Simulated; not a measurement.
# PdV3, a composed functional: a self-consistent calculation at fixed positions

Program: an electronic-structure code (development build), plane waves with its own PAW datasets. The cell is a known structure type with other elements put in, at an estimated volume. It was generated, and needn't be a real material.

## Input

Lengths are in Å, energies in eV and positions fractional. Keys for the starting density, mixing and convergence are left out.

```yaml
crystal:
  lattice:
    - [3.31169963, 0.0, 0.0]
    - [0.0, 3.31169963, 0.0]
    - [0.0, 0.0, 3.31169963]
  atoms:
    - { symbol: Pd, position: [0.0, 0.0, 0.0], spin: 1.0 }
    - { symbol: V, position: [0.0, 0.5, 0.5], spin: 2.0 }
    - { symbol: V, position: [0.5, 0.0, 0.5], spin: 2.0 }
    - { symbol: V, position: [0.5, 0.5, 0.0], spin: 2.0 }
kpoints:
  mp_grid: { grid: [5, 5, 5], shift: [0, 0, 0] }
magnetization:
  spin_polarized: true
scf:
  occupations: { method: gaussian, width: 0.0563 }
hamiltonian:
  pseudopotentials: { kind: paw }
  xc: { preset: r2scan0, exx: 0.052 }
basis:
  ecutwfc: 500
```

## Result

- Free energy: -15726.9634 eV per cell, -3931.7408 eV per atom (its zero depends on the PAW datasets)
- Energy extrapolated to zero smearing: -15726.9625 eV per cell
- Valence electrons: 57
- k-points at the start of the run: 10
- Spin: collinear
- Total spin moment of the cell: about -0.4 μB

Electrons near each atom are the smooth valence density's integral over a sphere (radii in Å: Pd 1.40, V 1.40). The spheres may overlap, only waves up to 11 Å⁻¹ are summed, and the values aren't ionic charges. The spin moments are the program's own, from other spheres that don't overlap.

| Atom | Electrons | Spin moment, μB |
|---|---|---|
| Pd 1 | 19.11 | -0.03 |
| V 2 | 14.22 | -0.09 |
| V 3 | 14.22 | -0.09 |
| V 4 | 14.22 | -0.09 |

Long-wave Fourier components of the smooth valence density, as the integral over the cell of the density times exp(-iG·r), in electrons:

| h k l | d, Å | Re | Im |
|---|---|---|---|
| 0 0 1 | 3.312 | 3.40 | 0.00 |
| 0 1 0 | 3.312 | 3.40 | 0.00 |
| 1 0 0 | 3.312 | 3.40 | 0.00 |
| 0 1 1 | 2.342 | 2.31 | 0.00 |
| 0 1 -1 | 2.342 | 2.31 | 0.00 |
| 1 0 1 | 2.342 | 2.31 | 0.00 |
| 1 0 -1 | 2.342 | 2.31 | 0.00 |
| 1 1 0 | 2.342 | 2.31 | 0.00 |
| 1 -1 0 | 2.342 | 2.31 | 0.00 |
| 1 1 1 | 1.912 | 23.1 | 0.00 |
| 1 1 -1 | 1.912 | 23.1 | 0.00 |
| 1 -1 1 | 1.912 | 23.1 | 0.00 |
| 1 -1 -1 | 1.912 | 23.1 | 0.00 |
| 0 0 2 | 1.656 | 18.4 | 0.00 |

This state isn't known to be the ground state.
